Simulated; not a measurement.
# Li4Cu4O8, PBE +U: a self-consistent calculation at fixed positions

Program: an electronic-structure code (development build), plane waves with its own PAW datasets. The cell is a known structure type with other elements put in, at an estimated volume. It was generated, and needn't be a real material.

## Input

Lengths are in Å, energies in eV and positions fractional. Keys for the starting density, mixing and convergence are left out.

```yaml
crystal:
  lattice:
    - [1.44003015, 2.49420488, 0.0]
    - [-2.88006031, 4.98840976, 0.0]
    - [0.0, 0.0, 10.31240658]
  atoms:
    - { symbol: Li, position: [0.0, 0.0, 0.0] }
    - { symbol: Li, position: [0.0, 0.5, 0.0] }
    - { symbol: Li, position: [0.0, 0.0, 0.5] }
    - { symbol: Li, position: [0.0, 0.5, 0.5] }
    - { symbol: Cu, position: [0.3333, 0.1667, 0.75] }
    - { symbol: Cu, position: [0.3333, 0.6667, 0.75] }
    - { symbol: Cu, position: [0.6666, 0.33335, 0.25] }
    - { symbol: Cu, position: [0.6666, 0.83335, 0.25] }
    - { symbol: O, position: [0.3333, 0.1667, 0.1285] }
    - { symbol: O, position: [0.3333, 0.6667, 0.1285] }
    - { symbol: O, position: [0.6666, 0.33335, 0.6285] }
    - { symbol: O, position: [0.6666, 0.83335, 0.6285] }
    - { symbol: O, position: [0.3333, 0.1667, 0.3715] }
    - { symbol: O, position: [0.3333, 0.6667, 0.3715] }
    - { symbol: O, position: [0.6667, 0.33335, 0.8715] }
    - { symbol: O, position: [0.6667, 0.83335, 0.8715] }
kpoints:
  mp_grid: { grid: [7, 4, 2], shift: [0.5, 0.5, 0.5] }
magnetization:
  spin_polarized: true
scf:
  occupations: { method: fermi_dirac }
hamiltonian:
  pseudopotentials: { kind: paw }
  xc: pbe
  hubbard: { projectors: atomic, sites: [{ species: Cu, l: d, u_eff: 2.36 }] }
basis:
  ecutwfc: 420
```

## Result

- Free energy: -31850.2275 eV per cell, -1990.6392 eV per atom (its zero depends on the PAW datasets)
- Energy extrapolated to zero smearing: -31850.1265 eV per cell
- Valence electrons: 136
- k-points at the start of the run: 28
- Spin: collinear
- Total spin moment of the cell: about 7.9 μB

Electrons near each atom are the smooth valence density's integral over a sphere (radii in Å: Li 1.40, Cu 1.40, O 0.95). The spheres may overlap, only waves up to 11 Å⁻¹ are summed, and the values aren't ionic charges. The spin moments are the program's own, from other spheres that don't overlap.

| Atom | Electrons | Spin moment, μB |
|---|---|---|
| Li 1 | 3.27 | 0.01 |
| Li 2 | 3.27 | 0.01 |
| Li 3 | 3.27 | 0.01 |
| Li 4 | 3.27 | 0.01 |
| Cu 5 | 18.81 | 0.71 |
| Cu 6 | 18.81 | 0.71 |
| Cu 7 | 18.81 | 0.71 |
| Cu 8 | 18.81 | 0.71 |
| O 9 | 5.55 | 0.60 |
| O 10 | 5.55 | 0.60 |
| O 11 | 5.55 | 0.60 |
| O 12 | 5.55 | 0.60 |
| O 13 | 5.55 | 0.60 |
| O 14 | 5.55 | 0.60 |
| O 15 | 5.55 | 0.60 |
| O 16 | 5.55 | 0.60 |

Long-wave Fourier components of the smooth valence density, as its integral over the cell times exp(-iG·r), in electrons:

| h k l | d, Å | Re | Im |
|---|---|---|---|
| 0 0 2 | 5.156 | -60.4 | 0.00 |
| 0 0 4 | 2.578 | 29.0 | 0.00 |
| 0 2 0 | 2.494 | -34.9 | 0.01 |
| 1 0 0 | 2.494 | -34.9 | -0.01 |
| 1 2 0 | 2.494 | -34.9 | 0.00 |
| 0 2 1 | 2.424 | 26.1 | -0.01 |
| 0 2 -1 | 2.424 | -26.1 | 0.01 |
| 1 0 1 | 2.424 | 26.1 | 0.01 |
| 1 0 -1 | 2.424 | -26.1 | -0.01 |
| 1 2 1 | 2.424 | -26.2 | 0.00 |
| 1 2 -1 | 2.424 | 26.2 | 0.00 |
| 0 2 2 | 2.245 | 31.6 | -0.01 |
| 0 2 -2 | 2.245 | 31.6 | -0.01 |
| 1 0 2 | 2.245 | 31.6 | 0.01 |

This state isn't known to be the ground state.
